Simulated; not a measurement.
# TiSr2N2, B3LYP: a self-consistent calculation at fixed positions

Program: an electronic-structure code (development build), plane waves with its own PAW datasets. The cell is a known structure type with other elements put in, at an estimated volume. It was generated, and needn't be a real material.

## Input

Lengths are in Å, energies in eV and positions fractional. Keys for the starting density, mixing and convergence are left out.

```yaml
crystal:
  lattice:
    - [0.0, 3.74803699, 0.0]
    - [3.74803699, 0.0, 0.0]
    - [1.87401899, 1.87401899, -6.39764072]
  atoms:
    - { symbol: Ti, position: [0.0, 0.0, 0.0], spin: 1.0 }
    - { symbol: Sr, position: [0.34681, 0.34681, 0.30638] }
    - { symbol: Sr, position: [0.65319, 0.65319, 0.69362] }
    - { symbol: "N", position: [0.14331, 0.14331, 0.71338] }
    - { symbol: "N", position: [0.85669, 0.85669, 0.28662] }
kpoints:
  mp_grid: { grid: [5, 5, 3], shift: [0, 0, 0] }
magnetization:
  spin_polarized: true
scf:
  occupations: { method: fermi_dirac }
hamiltonian:
  pseudopotentials: { kind: paw }
  xc: b3lyp
basis:
  ecutwfc: 420
```

## Result

- Free energy: -10391.2821 eV per cell, -2078.2564 eV per atom (its zero depends on the PAW datasets)
- Energy extrapolated to zero smearing: -10391.2779 eV per cell
- Valence electrons: 42
- k-points at the start of the run: 24
- Spin: collinear
- Total spin moment of the cell: about 0.3 μB

Electrons near each atom are the smooth valence density's integral over a sphere (radii in Å: Ti 1.40, Sr 1.40, N 1.02). The spheres may overlap, only waves up to 11 Å⁻¹ are summed, and the values aren't ionic charges. The spin moments are the program's own, from other spheres that don't overlap.

| Atom | Electrons | Spin moment, μB |
|---|---|---|
| Ti 1 | 11.63 | 0.17 |
| Sr 2 | 8.18 | 0.00 |
| Sr 3 | 8.18 | 0.00 |
| N 4 | 4.93 | 0.00 |
| N 5 | 4.93 | 0.00 |

Long-wave Fourier components of the smooth valence density, as its integral over the cell times exp(-iG·r), in electrons:

| h k l | d, Å | Re | Im |
|---|---|---|---|
| 0 0 1 | 6.398 | 2.65 | 0.00 |
| 0 1 0 | 3.597 | 6.86 | 0.00 |
| 1 0 0 | 3.597 | 6.86 | 0.00 |
| 0 1 1 | 3.597 | 6.86 | 0.00 |
| 1 0 1 | 3.597 | 6.86 | 0.00 |
| 0 0 2 | 3.199 | -7.07 | 0.00 |
| 0 1 2 | 2.815 | 9.15 | 0.00 |
| 0 1 -1 | 2.815 | 9.15 | 0.00 |
| 1 0 2 | 2.815 | 9.15 | 0.00 |
| 1 0 -1 | 2.815 | 9.15 | 0.00 |
| 1 1 1 | 2.650 | 20.8 | 0.00 |
| 1 -1 0 | 2.650 | 20.8 | 0.00 |
| 1 -1 1 | 2.449 | 2.19 | 0.00 |
| 1 -1 -1 | 2.449 | 2.19 | 0.00 |

This state isn't known to be the ground state. A hybrid can settle in a wrong state on a partly filled d or f shell, so these values are doubtful.
